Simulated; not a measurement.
# Er4Ge8Ni4As, PBE: a self-consistent calculation at fixed positions

Program: an electronic-structure code (development build), plane waves with its own PAW datasets. The cell is a crystal's, with a point defect. It was generated, and needn't be a real material.

## Input

Lengths are in Å, energies in eV and positions fractional. Keys for the starting density, mixing and convergence are left out.

```yaml
crystal:
  lattice:
    - [-0.027701, 8.548816, 0.011731]
    - [4.156956, -0.013519, 0.001889]
    - [2.061013, 4.256697, -7.975772]
  atoms:
    - { symbol: Er, position: [0.706872, 0.199448, 0.58725] }
    - { symbol: Er, position: [0.283768, 0.789833, 0.414284] }
    - { symbol: Er, position: [0.25157, 0.984835, 0.012291] }
    - { symbol: Er, position: [0.742878, 0.01477, 0.997845] }
    - { symbol: Ge, position: [0.348782, 0.197439, 0.603567] }
    - { symbol: Ge, position: [0.038078, 0.222474, 0.595071] }
    - { symbol: Ge, position: [0.651021, 0.823933, 0.383438] }
    - { symbol: Ge, position: [0.964975, 0.781452, 0.393326] }
    - { symbol: Ge, position: [0.908523, 0.424032, 0.171872] }
    - { symbol: Ge, position: [0.084384, 0.584789, 0.831489] }
    - { symbol: Ge, position: [0.573375, 0.577018, 0.842362] }
    - { symbol: Ge, position: [0.422125, 0.418245, 0.157105] }
    - { symbol: Ni, position: [0.603994, 0.348907, 0.295651] }
    - { symbol: Ni, position: [0.108444, 0.355877, 0.297786] }
    - { symbol: Ni, position: [0.404421, 0.657874, 0.696128] }
    - { symbol: Ni, position: [0.914133, 0.655171, 0.68713] }
    - { symbol: As, position: [0.913708, 0.926002, 0.191596] }
kpoints:
  mp_grid: { grid: [3, 5, 3], shift: [0.5, 0.5, 0.5] }
magnetization:
  spin_polarized: false
scf:
  occupations: { method: fermi_dirac }
  lower_state_search: "off"
hamiltonian:
  pseudopotentials: { kind: paw }
  xc: pbe
basis:
  ecutwfc: 420
```

## Result

- Free energy: -110921.2758 eV per cell, -6524.7809 eV per atom (its zero depends on the PAW datasets)
- Energy extrapolated to zero smearing: -110920.1895 eV per cell
- Valence electrons: 287
- k-points at the start of the run: 23
- Spin: not polarised

Electrons near each atom are the smooth valence density's integral over a sphere (radii in Å: Er 1.40, Ge 1.40, Ni 1.38, As 1.40). The spheres may overlap, only waves up to 11 Å⁻¹ are summed, and the values aren't ionic charges.

| Atom | Electrons |
|---|---|
| Er 1 | 20.15 |
| Er 2 | 20.19 |
| Er 3 | 20.09 |
| Er 4 | 20.02 |
| Ge 5 | 13.10 |
| Ge 6 | 13.30 |
| Ge 7 | 13.63 |
| Ge 8 | 13.71 |
| Ge 9 | 13.97 |
| Ge 10 | 12.96 |
| Ge 11 | 13.10 |
| Ge 12 | 13.15 |
| Ni 13 | 18.06 |
| Ni 14 | 18.06 |
| Ni 15 | 17.92 |
| Ni 16 | 18.01 |
| As 17 | 15.74 |

Long-wave Fourier components of the smooth valence density, as its integral over the cell times exp(-iG·r), in electrons:

| h k l | d, Å | Re | Im |
|---|---|---|---|
| 0 0 1 | 7.983 | -25.8 | -16.7 |
| 1 0 0 | 7.545 | 10.5 | 5.50 |
| 1 0 1 | 7.528 | 3.72 | -7.64 |
| 1 0 -1 | 4.523 | -4.47 | 13.6 |
| 1 0 2 | 4.512 | -0.64 | -12.7 |
| 2 0 1 | 4.274 | -23.0 | 5.09 |
| 0 1 0 | 4.024 | -7.71 | 6.28 |
| 0 1 1 | 4.022 | -6.71 | -8.58 |
| 0 0 2 | 3.991 | -17.3 | -12.7 |
| 2 0 0 | 3.772 | -2.61 | 5.64 |
| 2 0 2 | 3.764 | -0.10 | -10.0 |
| 1 -1 0 | 3.748 | -6.90 | 0.65 |
| 1 1 1 | 3.729 | 7.24 | -3.37 |
| 1 -1 -1 | 3.393 | 16.8 | 10.4 |

This state isn't known to be the ground state.
